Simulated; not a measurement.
# Br6B2Hg, r2SCAN: a self-consistent calculation at fixed positions

Program: an electronic-structure code (development build), plane waves with its own PAW datasets. The cell is a crystal's, with a point defect. It was generated, and needn't be a real material.

## Input

Lengths are in Å, energies in eV and positions fractional. Keys for the starting density, mixing and convergence are left out.

```yaml
crystal:
  lattice:
    - [6.849221, 0.078405, 0.039465]
    - [-3.35671, 5.790921, -0.032892]
    - [0.042287, -0.016282, 7.320273]
  atoms:
    - { symbol: Br, position: [0.307653, 0.98902, 0.256441] }
    - { symbol: Br, position: [0.324435, 0.340665, 0.755625] }
    - { symbol: Br, position: [0.991875, 0.327326, 0.23302] }
    - { symbol: Br, position: [0.663272, 0.007738, 0.753811] }
    - { symbol: Br, position: [0.675309, 0.693541, 0.25981] }
    - { symbol: Br, position: [0.994716, 0.662092, 0.750544] }
    - { symbol: B, position: [0.333534, 0.670382, 0.252424] }
    - { symbol: B, position: [0.67612, 0.336377, 0.744456] }
    - { symbol: Hg, position: [0.979677, 0.999577, 0.97899] }
kpoints:
  mp_grid: { grid: [3, 3, 3], shift: [0.0, 0.0, 0.0] }
magnetization:
  spin_polarized: false
scf:
  occupations: { method: gaussian, width: 0.0471 }
  lower_state_search: "off"
hamiltonian:
  pseudopotentials: { kind: paw }
  xc: r2scan
basis:
  ecutwfc: 500
```

## Result

- Free energy: -30895.6743 eV per cell, -3432.8527 eV per atom (its zero depends on the PAW datasets)
- Energy extrapolated to zero smearing: -30895.6693 eV per cell
- Valence electrons: 68
- k-points at the start of the run: 14
- Spin: not polarised

Electrons near each atom are the smooth valence density's integral over a sphere (radii in Å: Br 1.40, B 1.15, Hg 1.40). The spheres may overlap, only waves up to 11 Å⁻¹ are summed, and the values aren't ionic charges.

| Atom | Electrons |
|---|---|
| Br 1 | 5.99 |
| Br 2 | 5.97 |
| Br 3 | 5.98 |
| Br 4 | 6.04 |
| Br 5 | 5.98 |
| Br 6 | 6.02 |
| B 7 | 2.10 |
| B 8 | 2.16 |
| Hg 9 | 18.52 |

Long-wave Fourier components of the smooth valence density, as its integral over the cell times exp(-iG·r), in electrons:

| h k l | d, Å | Re | Im |
|---|---|---|---|
| 0 0 1 | 7.320 | 18.3 | 2.41 |
| 1 0 0 | 5.965 | 16.4 | 2.26 |
| 1 -1 0 | 5.846 | 15.0 | 2.88 |
| 0 1 0 | 5.829 | 15.7 | 0.46 |
| 1 0 1 | 4.642 | 13.0 | 3.31 |
| 1 0 -1 | 4.607 | 19.9 | 0.46 |
| 1 -1 1 | 4.595 | 18.4 | 4.22 |
| 0 1 -1 | 4.570 | 11.5 | -1.59 |
| 0 1 1 | 4.549 | 19.6 | 0.06 |
| 1 -1 -1 | 4.541 | 12.5 | 1.14 |
| 0 0 2 | 3.660 | -11.7 | 4.12 |
| 2 -1 0 | 3.424 | 5.38 | 2.19 |
| 1 1 0 | 3.414 | 6.11 | 1.62 |
| 1 -2 0 | 3.347 | 6.11 | 0.88 |

This state isn't known to be the ground state.
